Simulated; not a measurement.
# Hg10B4Si2, r2SCAN: a self-consistent calculation at fixed positions

Program: an electronic-structure code (development build), plane waves with its own PAW datasets. The cell is a known structure type with other elements put in, at an estimated volume. It was generated, and needn't be a real material.

## Input

Lengths are in Å, energies in eV and positions fractional. Keys for the starting density, mixing and convergence are left out.

```yaml
crystal:
  lattice:
    - [0.0, 6.924217, 0.0]
    - [6.924217, 0.0, 0.0]
    - [3.462109, 3.462109, -6.364865]
  atoms:
    - { symbol: Hg, position: [0.8041, 0.3041, 0.7224] }
    - { symbol: Hg, position: [0.3041, 0.4735, 0.7224] }
    - { symbol: Hg, position: [0.4735, 0.9735, 0.7224] }
    - { symbol: Hg, position: [0.9735, 0.8041, 0.7224] }
    - { symbol: Hg, position: [0.6959, 0.5265, 0.2776] }
    - { symbol: Hg, position: [0.1959, 0.6959, 0.2776] }
    - { symbol: Hg, position: [0.0265, 0.1959, 0.2776] }
    - { symbol: Hg, position: [0.5265, 0.0265, 0.2776] }
    - { symbol: Hg, position: [0.0, 0.0, 0.0] }
    - { symbol: Hg, position: [0.5, 0.5, 0.0] }
    - { symbol: B, position: [0.875, 0.375, 0.0] }
    - { symbol: B, position: [0.375, 0.125, 0.0] }
    - { symbol: B, position: [0.125, 0.625, 0.0] }
    - { symbol: B, position: [0.625, 0.875, 0.0] }
    - { symbol: Si, position: [0.25, 0.25, 0.5] }
    - { symbol: Si, position: [0.75, 0.75, 0.5] }
kpoints:
  mp_grid: { grid: [3, 3, 3], shift: [0.0, 0.0, 0.0] }
magnetization:
  spin_polarized: false
scf:
  occupations: { method: fermi_dirac }
  lower_state_search: "off"
hamiltonian:
  pseudopotentials: { kind: paw }
  xc: r2scan
basis:
  ecutwfc: 500
```

## Result

- Free energy: -140165.8322 eV per cell, -8760.3645 eV per atom (its zero depends on the PAW datasets)
- Energy extrapolated to zero smearing: -140165.7199 eV per cell
- Valence electrons: 220
- k-points at the start of the run: 6
- Spin: not polarised

Electrons near each atom are the smooth valence density's integral over a sphere (radii in Å: Hg 1.40, B 1.15, Si 1.40). The spheres may overlap, only waves up to 11 Å⁻¹ are summed, and the values aren't ionic charges.

| Atom | Electrons |
|---|---|
| Hg 1 | 18.57 |
| Hg 2 | 18.57 |
| Hg 3 | 18.57 |
| Hg 4 | 18.57 |
| Hg 5 | 18.57 |
| Hg 6 | 18.57 |
| Hg 7 | 18.57 |
| Hg 8 | 18.57 |
| Hg 9 | 18.59 |
| Hg 10 | 18.59 |
| B 11 | 2.24 |
| B 12 | 2.24 |
| B 13 | 2.24 |
| B 14 | 2.24 |
| Si 15 | 2.92 |
| Si 16 | 2.92 |

Long-wave Fourier components of the smooth valence density, as its integral over the cell times exp(-iG·r), in electrons:

| h k l | d, Å | Re | Im |
|---|---|---|---|
| 0 0 1 | 6.365 | 14.9 | 0.00 |
| 1 -1 0 | 4.896 | -0.49 | 0.00 |
| 1 1 1 | 4.896 | -0.49 | 0.00 |
| 1 1 0 | 3.881 | 27.9 | 0.00 |
| 1 1 2 | 3.881 | 27.9 | 0.00 |
| 1 -1 1 | 3.881 | 27.9 | 0.00 |
| 1 -1 -1 | 3.881 | 27.9 | 0.00 |
| 0 2 1 | 3.462 | -23.4 | 0.00 |
| 2 0 1 | 3.462 | -23.4 | 0.00 |
| 0 0 2 | 3.182 | -64.4 | 0.00 |
| 0 2 0 | 3.041 | 31.7 | 0.00 |
| 0 2 2 | 3.041 | 31.7 | 0.00 |
| 2 0 0 | 3.041 | 31.7 | 0.00 |
| 2 0 2 | 3.041 | 31.7 | 0.00 |

This state isn't known to be the ground state.
